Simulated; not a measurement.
# Cu4CdHo, PBE: a self-consistent calculation at fixed positions

Program: an electronic-structure code (development build), plane waves with its own PAW datasets. The cell is strained, with displaced atoms. It was generated, and needn't be a real material.

## Input

Lengths are in Å, energies in eV and positions fractional. Keys for the starting density, mixing and convergence are left out.

```yaml
crystal:
  lattice:
    - [-0.029004, 3.643304, 3.760709]
    - [3.656078, 0.001396, 3.73031]
    - [3.427568, 3.384395, 0.229905]
  atoms:
    - { symbol: Cu, position: [0.373194, 0.362423, 0.382949] }
    - { symbol: Cu, position: [0.868601, 0.394566, 0.365346] }
    - { symbol: Cu, position: [0.384445, 0.350238, 0.904597] }
    - { symbol: Cu, position: [0.354158, 0.869281, 0.373795] }
    - { symbol: Cd, position: [0.01166, 0.019166, 0.989189] }
    - { symbol: Ho, position: [0.757648, 0.748545, 0.749553] }
kpoints:
  mp_grid: { grid: [4, 4, 5], shift: [0.5, 0.0, 0.0] }
magnetization:
  spin_polarized: false
scf:
  occupations: { method: fermi_dirac }
  lower_state_search: "off"
hamiltonian:
  pseudopotentials: { kind: paw }
  xc: pbe
basis:
  ecutwfc: 420
```

## Result

- Free energy: -46072.9965 eV per cell, -7678.8328 eV per atom (its zero depends on the PAW datasets)
- Energy extrapolated to zero smearing: -46072.6388 eV per cell
- Valence electrons: 117
- k-points at the start of the run: 40
- Spin: not polarised

Electrons near each atom are the smooth valence density's integral over a sphere (radii in Å: Cu 1.40, Cd 1.40, Ho 1.40). The spheres may overlap, only waves up to 11 Å⁻¹ are summed, and the values aren't ionic charges.

| Atom | Electrons |
|---|---|
| Cu 1 | 18.73 |
| Cu 2 | 18.73 |
| Cu 3 | 18.80 |
| Cu 4 | 18.76 |
| Cd 5 | 18.86 |
| Ho 6 | 19.09 |

Long-wave Fourier components of the smooth valence density, as its integral over the cell times exp(-iG·r), in electrons:

| h k l | d, Å | Re | Im |
|---|---|---|---|
| 1 0 0 | 4.238 | -5.82 | -8.45 |
| 0 1 0 | 4.187 | -6.31 | -9.42 |
| 1 1 1 | 4.183 | -7.92 | 4.41 |
| 0 0 1 | 3.841 | -5.10 | -8.38 |
| 1 1 0 | 3.619 | -2.07 | -2.16 |
| 0 1 1 | 3.545 | 0.55 | -0.98 |
| 1 0 1 | 3.499 | -3.90 | 0.98 |
| 2 1 1 | 2.616 | 23.3 | -2.31 |
| 1 2 1 | 2.611 | 24.2 | -8.80 |
| 1 -1 0 | 2.590 | 24.0 | -7.41 |
| 1 0 -1 | 2.460 | 23.0 | -1.18 |
| 0 1 -1 | 2.425 | 23.1 | -7.47 |
| 1 1 2 | 2.401 | 22.9 | 5.46 |
| 2 2 1 | 2.240 | 24.5 | 27.2 |

This state isn't known to be the ground state.
